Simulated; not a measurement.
# F6NaMnCs2, a composed functional: a self-consistent calculation at fixed positions

Program: an electronic-structure code (development build), plane waves with its own PAW datasets. The cell is a slab in vacuum. It was generated, and needn't be a real material.

## Input

Lengths are in Å, energies in eV and positions fractional. Keys for the starting density, mixing and convergence are left out.

```yaml
crystal:
  lattice:
    - [6.188499, 0.0, 0.0]
    - [3.093916, -5.359266, 0.0]
    - [0.0, 0.0, 12.409302]
  atoms:
    - { symbol: F, position: [0.328282, 0.930674, 0.141014] }
    - { symbol: F, position: [0.923172, 0.327488, 0.12252] }
    - { symbol: F, position: [0.104099, 0.4977, 0.342671] }
    - { symbol: F, position: [0.525487, 0.05334, 0.356807] }
    - { symbol: F, position: [0.525626, 0.447934, 0.362333] }
    - { symbol: F, position: [0.885415, 0.876128, 0.137654] }
    - { symbol: Na, position: [0.740556, 0.684993, 0.26363] }
    - { symbol: Mn, position: [0.022106, 0.035315, 0.044375], spin: -2.75 }
    - { symbol: Cs, position: [0.343405, 0.340162, 0.124579] }
    - { symbol: Cs, position: [0.054891, 0.029222, 0.338737] }
kpoints:
  mp_grid: { grid: [4, 4, 1], shift: [0.0, 0.0, 0.0] }
magnetization:
  spin_polarized: true
scf:
  occupations: { method: fermi_dirac }
  lower_state_search: "off"
hamiltonian:
  pseudopotentials: { kind: paw }
  xc: { exchange: r2scan, correlation: pbe }
basis:
  ecutwfc: 500
```

## Result

- Free energy: -21625.7024 eV per cell, -2162.5702 eV per atom (its zero depends on the PAW datasets)
- Valence electrons: 84
- Spin: collinear
- Total spin moment of the cell: about -4.0 μB

Electrons near each atom are the smooth valence density's integral over a sphere (radii in Å: F 0.96, Na 1.40, Mn 1.40, Cs 1.40). The spheres may overlap, only waves up to 11 Å⁻¹ are summed, and the values aren't ionic charges. The spin moments are the program's own, from other spheres that don't overlap.

| Atom | Electrons | Spin moment, μB |
|---|---|---|
| F 1 | 6.74 | -0.05 |
| F 2 | 6.78 | -0.07 |
| F 3 | 6.64 | 0.21 |
| F 4 | 6.59 | 0.33 |
| F 5 | 6.52 | 0.47 |
| F 6 | 6.74 | -0.05 |
| Na 7 | 8.29 | 0.00 |
| Mn 8 | 14.27 | -3.80 |
| Cs 9 | 6.72 | 0.00 |
| Cs 10 | 6.71 | 0.00 |

Long-wave Fourier components of the smooth valence density, as its integral over the cell times exp(-iG·r), in electrons:

| h k l | d, Å | Re | Im |
|---|---|---|---|
| 0 0 1 | 12.409 | 15.5 | -58.0 |
| 0 0 2 | 6.205 | -7.12 | -7.06 |
| 1 0 0 | 5.359 | 14.4 | -1.42 |
| 0 1 0 | 5.359 | 13.0 | -4.67 |
| 1 1 0 | 5.359 | 2.99 | -3.86 |
| 1 0 1 | 4.920 | 18.9 | -7.61 |
| 1 0 -1 | 4.920 | 16.2 | 2.73 |
| 0 1 1 | 4.920 | 15.4 | -6.43 |
| 0 1 -1 | 4.920 | 14.9 | 0.92 |
| 1 1 1 | 4.920 | 8.41 | -3.18 |
| 1 1 -1 | 4.920 | 11.5 | -13.2 |
| 0 0 3 | 4.136 | 13.4 | -23.9 |
| 1 0 2 | 4.056 | 7.09 | -20.6 |
| 1 0 -2 | 4.056 | 10.1 | 8.08 |

This state isn't known to be the ground state.
